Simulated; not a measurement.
# Ti2Te2, PBE +U with spin-orbit coupling: a self-consistent calculation at fixed positions

Program: an electronic-structure code (development build), plane waves with its own PAW datasets. The cell matches entry 9008920 of the Crystallography Open Database, at 1.027 times its volume per atom.

## Input

Lengths are in Å, energies in eV and positions fractional. Keys for the starting density, mixing and convergence are left out.

```yaml
crystal:
  lattice:
    - [3.86823142, 0.0, 0.0]
    - [-1.93411571, 3.34998527, 0.0]
    - [0.0, 0.0, 6.44705237]
  atoms:
    - { symbol: Ti, position: [0.0, 0.0, 0.0], spin: 1, spin_axis: [0.65398, -0.49596, -0.57125] }
    - { symbol: Ti, position: [0.0, 0.0, 0.5], spin: 1, spin_axis: [-0.56763, 0.82087, -0.06301] }
    - { symbol: Te, position: [0.33333, 0.66667, 0.25] }
    - { symbol: Te, position: [0.66666, 0.33333, 0.75] }
kpoints:
  mp_grid: { grid: [5, 5, 3], shift: [0.0, 0.0, 0.0] }
magnetization:
  noncollinear: true
  spin_orbit: true
scf:
  occupations: { method: fermi_dirac }
hamiltonian:
  pseudopotentials: { kind: paw_fr }
  xc: pbe
  hubbard:
    projectors: all-electron-ortho-atomic
    sites: [{ species: Ti, l: d, u_eff: 4.66 }]
basis:
  ecutwfc: 420
```

## Result

- Free energy: -18960.5759 eV per cell, -4740.1440 eV per atom (its zero depends on the PAW datasets)
- Energy extrapolated to zero smearing: -18960.5758 eV per cell
- Valence electrons: 56
- k-points at the start of the run: 38
- Spin: spinor wavefunctions
- Total spin moment of the cell: about (-0.1, -0.1, 0.0) μB

Electrons near each atom are the smooth valence density's integral over a sphere (radii in Å: Ti 1.40, Te 1.40). The spheres may overlap, only waves up to 11 Å⁻¹ are summed, and the values aren't ionic charges. The spin moments are the program's own, under a smooth weight round each atom that overlaps its neighbours', so an atom can show some of a neighbour's spin and they needn't add up to the total.

| Atom | Electrons | Spin moment (x, y, z), μB |
|---|---|---|
| Ti 1 | 10.95 | -0.02, 0.30, -1.39 |
| Ti 2 | 10.95 | -0.04, -0.34, 1.38 |
| Te 3 | 14.51 | 0.00, 0.00, 0.00 |
| Te 4 | 14.51 | 0.00, 0.00, 0.00 |

Eigenvalues of the Hubbard occupation matrices (spin and orbital together):

- Ti 1 3d: 0.04 0.04 0.06 0.07 0.16 0.17 0.20 0.21 0.94 0.97
- Ti 2 3d: 0.04 0.04 0.06 0.07 0.16 0.17 0.20 0.21 0.94 0.97

Long-wave Fourier components of the smooth valence density, as its integral over the cell times exp(-iG·r), in electrons:

| h k l | d, Å | Re | Im |
|---|---|---|---|
| 1 0 0 | 3.350 | 5.63 | 0.00 |
| 1 -1 0 | 3.350 | 5.55 | 0.00 |
| 0 1 0 | 3.350 | 5.55 | 0.00 |
| 0 0 2 | 3.224 | -4.71 | 0.00 |
| 1 0 1 | 2.973 | -16.2 | 0.00 |
| 1 0 -1 | 2.973 | 16.2 | 0.00 |
| 1 -1 1 | 2.973 | 16.3 | 0.00 |
| 1 -1 -1 | 2.973 | -16.3 | 0.00 |
| 0 1 1 | 2.973 | 16.3 | 0.00 |
| 0 1 -1 | 2.973 | -16.3 | 0.00 |
| 1 0 2 | 2.323 | 18.8 | 0.00 |
| 1 0 -2 | 2.323 | 18.8 | 0.00 |
| 1 -1 2 | 2.323 | 18.8 | 0.00 |
| 1 -1 -2 | 2.323 | 18.8 | 0.00 |

This state isn't known to be the ground state.
